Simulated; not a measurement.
# CsTa3O10Ca2, r2SCAN: a self-consistent calculation at fixed positions

Program: an electronic-structure code (development build), plane waves with its own PAW datasets. The cell is strained, with displaced atoms. It was generated, and needn't be a real material.

## Input

Lengths are in Å, energies in eV and positions fractional. Keys for the starting density, mixing and convergence are left out.

```yaml
crystal:
  lattice:
    - [4.078301, -0.04014414, 0.02202021]
    - [-0.04014414, 3.97503334, 0.01683953]
    - [0.08688581, 0.06644423, 15.28144171]
  atoms:
    - { symbol: Cs, position: [0.5043498, 0.49955658, 0.49569413] }
    - { symbol: Ta, position: [0.9819336, 0.00111922, 0.99493852] }
    - { symbol: Ta, position: [0.99294123, 0.98923473, 0.27843293] }
    - { symbol: Ta, position: [0.02179364, 0.00358223, 0.72248083] }
    - { symbol: O, position: [0.0038138, 0.50591857, 0.25364063] }
    - { symbol: O, position: [0.48950121, 0.99357158, 0.25054345] }
    - { symbol: O, position: [0.99850471, 0.49095952, 0.74214246] }
    - { symbol: O, position: [0.50634568, 0.03010542, 0.73891843] }
    - { symbol: O, position: [0.0042543, 0.0061082, 0.12361158] }
    - { symbol: O, position: [0.0073638, 0.01551321, 0.87751129] }
    - { symbol: O, position: [0.00231696, 0.98349386, 0.38945269] }
    - { symbol: O, position: [0.98486901, 0.01078475, 0.61388093] }
    - { symbol: Ca, position: [0.487138, 0.47892359, 0.1485794] }
    - { symbol: Ca, position: [0.49258745, 0.51415726, 0.85531091] }
    - { symbol: O, position: [0.97825063, 0.50078132, 0.00285695] }
    - { symbol: O, position: [0.5218825, 0.99491447, 0.00022115] }
kpoints:
  mp_grid: { grid: [5, 5, 2], shift: [0.5, 0.5, 0.5] }
magnetization:
  spin_polarized: false
scf:
  occupations: { method: fermi_dirac }
  lower_state_search: "off"
hamiltonian:
  pseudopotentials: { kind: paw }
  xc: r2scan
basis:
  ecutwfc: 500
```

## Result

- Free energy: -44870.6158 eV per cell, -2804.4135 eV per atom (its zero depends on the PAW datasets)
- Energy extrapolated to zero smearing: -44870.6158 eV per cell
- Valence electrons: 128
- k-points at the start of the run: 25
- Spin: not polarised

Electrons near each atom are the smooth valence density's integral over a sphere (radii in Å: Cs 1.40, Ta 1.40, O 0.95, Ca 1.40). The spheres may overlap, only waves up to 11 Å⁻¹ are summed, and the values aren't ionic charges.

| Atom | Electrons |
|---|---|
| Cs 1 | 6.68 |
| Ta 2 | 12.27 |
| Ta 3 | 12.07 |
| Ta 4 | 12.29 |
| O 5 | 5.80 |
| O 6 | 5.76 |
| O 7 | 5.80 |
| O 8 | 5.77 |
| O 9 | 5.75 |
| O 10 | 5.86 |
| O 11 | 5.86 |
| O 12 | 5.89 |
| Ca 13 | 8.30 |
| Ca 14 | 8.26 |
| O 15 | 5.82 |
| O 16 | 5.81 |

Long-wave Fourier components of the smooth valence density, as its integral over the cell times exp(-iG·r), in electrons:

| h k l | d, Å | Re | Im |
|---|---|---|---|
| 0 0 1 | 15.280 | 21.8 | -0.06 |
| 0 0 2 | 7.640 | -16.7 | -0.11 |
| 0 0 3 | 5.093 | 11.0 | 0.54 |
| 1 0 0 | 4.077 | 27.8 | 0.70 |
| 0 1 0 | 3.974 | 27.6 | -1.21 |
| 1 0 1 | 3.951 | 1.58 | 1.63 |
| 1 0 -1 | 3.929 | 1.09 | 0.90 |
| 0 1 1 | 3.855 | 3.31 | -0.14 |
| 0 1 -1 | 3.838 | -0.73 | -1.17 |
| 0 0 4 | 3.820 | 23.7 | 4.00 |
| 1 0 2 | 3.614 | -5.48 | 4.03 |
| 1 0 -2 | 3.581 | -5.37 | 3.06 |
| 0 1 2 | 3.538 | -7.51 | 0.69 |
| 0 1 -2 | 3.513 | -2.86 | 0.84 |

This state isn't known to be the ground state.
